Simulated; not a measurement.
# Ag2Lu, r2SCAN: a self-consistent calculation at fixed positions

Program: an electronic-structure code (development build), plane waves with its own PAW datasets. The cell is a known structure type with other elements put in, then strained and with its atoms displaced. It was generated, and needn't be a real material.

## Input

Lengths are in Å, energies in eV and positions fractional. Keys for the starting density, mixing and convergence are left out.

```yaml
crystal:
  lattice:
    - [-0.005655, 3.722645, 0.002584]
    - [3.712905, -0.005655, -0.002428]
    - [1.856653, 1.855272, -4.635871]
  atoms:
    - { symbol: Ag, position: [0.34177, 0.291746, 0.344859] }
    - { symbol: Ag, position: [0.641692, 0.672728, 0.677572] }
    - { symbol: Lu, position: [0.976106, 0.996594, 0.0177] }
kpoints:
  mp_grid: { grid: [5, 5, 4], shift: [0.5, 0.5, 0.0] }
magnetization:
  spin_polarized: false
scf:
  occupations: { method: cold, width: 0.0322 }
  lower_state_search: "off"
hamiltonian:
  pseudopotentials: { kind: paw }
  xc: r2scan
basis:
  ecutwfc: 500
```

## Result

- Free energy: -29952.3654 eV per cell, -9984.1218 eV per atom (its zero depends on the PAW datasets)
- Energy extrapolated to zero smearing: -29952.3652 eV per cell
- Valence electrons: 63
- k-points at the start of the run: 51
- Spin: not polarised

Electrons near each atom are the smooth valence density's integral over a sphere (radii in Å: Ag 1.40, Lu 1.40). The spheres may overlap, only waves up to 11 Å⁻¹ are summed, and the values aren't ionic charges.

| Atom | Electrons |
|---|---|
| Ag 1 | 18.12 |
| Ag 2 | 18.11 |
| Lu 3 | 22.78 |

Long-wave Fourier components of the smooth valence density, as its integral over the cell times exp(-iG·r), in electrons:

| h k l | d, Å | Re | Im |
|---|---|---|---|
| 0 0 1 | 4.636 | 4.81 | -1.19 |
| 1 0 0 | 3.456 | 1.92 | 1.92 |
| 1 0 1 | 3.453 | 7.19 | 0.93 |
| 0 1 1 | 3.448 | 1.09 | -2.37 |
| 0 1 0 | 3.445 | 8.35 | -0.74 |
| 1 -1 0 | 2.633 | 37.5 | 0.71 |
| 1 1 1 | 2.625 | 38.2 | 3.05 |
| 1 0 -1 | 2.380 | 34.4 | 6.27 |
| 0 1 2 | 2.377 | 34.6 | -3.51 |
| 1 0 2 | 2.376 | 34.9 | -2.86 |
| 0 1 -1 | 2.374 | 34.4 | 5.60 |
| 0 0 2 | 2.318 | 4.20 | -1.79 |
| 1 -1 -1 | 2.291 | 8.64 | 3.33 |
| 1 -1 1 | 2.288 | 0.60 | 2.04 |

This state isn't known to be the ground state.
